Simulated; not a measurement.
# NaBiCs2Br6, a composed functional: a self-consistent calculation at fixed positions

Program: an electronic-structure code (development build), plane waves with its own PAW datasets. The cell is a known structure type with other elements put in, then strained and with its atoms displaced. It was generated, and needn't be a real material.

## Input

Lengths are in Å, energies in eV and positions fractional. Keys for the starting density, mixing and convergence are left out.

```yaml
crystal:
  lattice:
    - [-0.020583, 5.339449, 5.39845]
    - [5.411966, -0.069187, 5.447055]
    - [5.520442, 5.496529, -0.177662]
  atoms:
    - { symbol: Na, position: [0.999538, 0.003072, 0.997936] }
    - { symbol: Bi, position: [0.49731, 0.499575, 0.508051] }
    - { symbol: Cs, position: [0.257495, 0.244772, 0.250042] }
    - { symbol: Cs, position: [0.748383, 0.753002, 0.754983] }
    - { symbol: Br, position: [0.748833, 0.257684, 0.255296] }
    - { symbol: Br, position: [0.256684, 0.7441, 0.253088] }
    - { symbol: Br, position: [0.251227, 0.750128, 0.746759] }
    - { symbol: Br, position: [0.739642, 0.253191, 0.751919] }
    - { symbol: Br, position: [0.259935, 0.243911, 0.751176] }
    - { symbol: Br, position: [0.751752, 0.752612, 0.24719] }
kpoints:
  mp_grid: { grid: [2, 2, 2], shift: [0, 0, 0] }
magnetization:
  spin_polarized: false
scf:
  occupations: { method: fermi_dirac, width: 0.0223 }
hamiltonian:
  pseudopotentials: { kind: paw }
  xc:
    exchange: pbe
    correlation: pbe
    exx: { coeff: 0.272, omega: 0.194 }
basis:
  ecutwfc: 420
```

## Result

The hybrid ran on the mesh above. Its free energy and density were then corrected to a 3×3×3 mesh, by adding the change that a PBE run showed between the two meshes.

- Free energy: -41964.4147 eV per cell, -4196.4415 eV per atom (its zero depends on the PAW datasets)
- Valence electrons: 84
- k-points at the start of the run: 8
- Spin: not polarised

Electrons near each atom are the smooth valence density's integral over a sphere (radii in Å: Na 1.40, Bi 1.40, Cs 1.40, Br 1.40). The spheres may overlap, only waves up to 11 Å⁻¹ are summed, and the values aren't ionic charges.

| Atom | Electrons |
|---|---|
| Na 1 | 8.38 |
| Bi 2 | 12.72 |
| Cs 3 | 6.68 |
| Cs 4 | 6.68 |
| Br 5 | 6.16 |
| Br 6 | 6.17 |
| Br 7 | 6.17 |
| Br 8 | 6.18 |
| Br 9 | 6.16 |
| Br 10 | 6.15 |

Long-wave Fourier components of the smooth valence density, as its integral over the cell times exp(-iG·r), in electrons:

| h k l | d, Å | Re | Im |
|---|---|---|---|
| 0 0 1 | 6.498 | -4.39 | 0.68 |
| 0 1 0 | 6.330 | -4.28 | -0.15 |
| 1 0 0 | 6.254 | -5.69 | -0.15 |
| 1 1 1 | 6.224 | -5.41 | 0.37 |
| 1 1 0 | 5.507 | 18.3 | 0.48 |
| 0 1 1 | 5.475 | 18.3 | -0.07 |
| 1 0 1 | 5.449 | 18.2 | -0.22 |
| 0 1 -1 | 3.955 | 17.7 | 0.09 |
| 1 0 -1 | 3.928 | 17.6 | 1.10 |
| 1 1 2 | 3.892 | 17.5 | -0.83 |
| 1 2 1 | 3.839 | 17.4 | 0.03 |
| 1 -1 0 | 3.833 | 17.4 | -0.54 |
| 2 1 1 | 3.796 | 17.3 | -0.45 |
| 1 1 -1 | 3.381 | -1.97 | -0.81 |

This state isn't known to be the ground state.
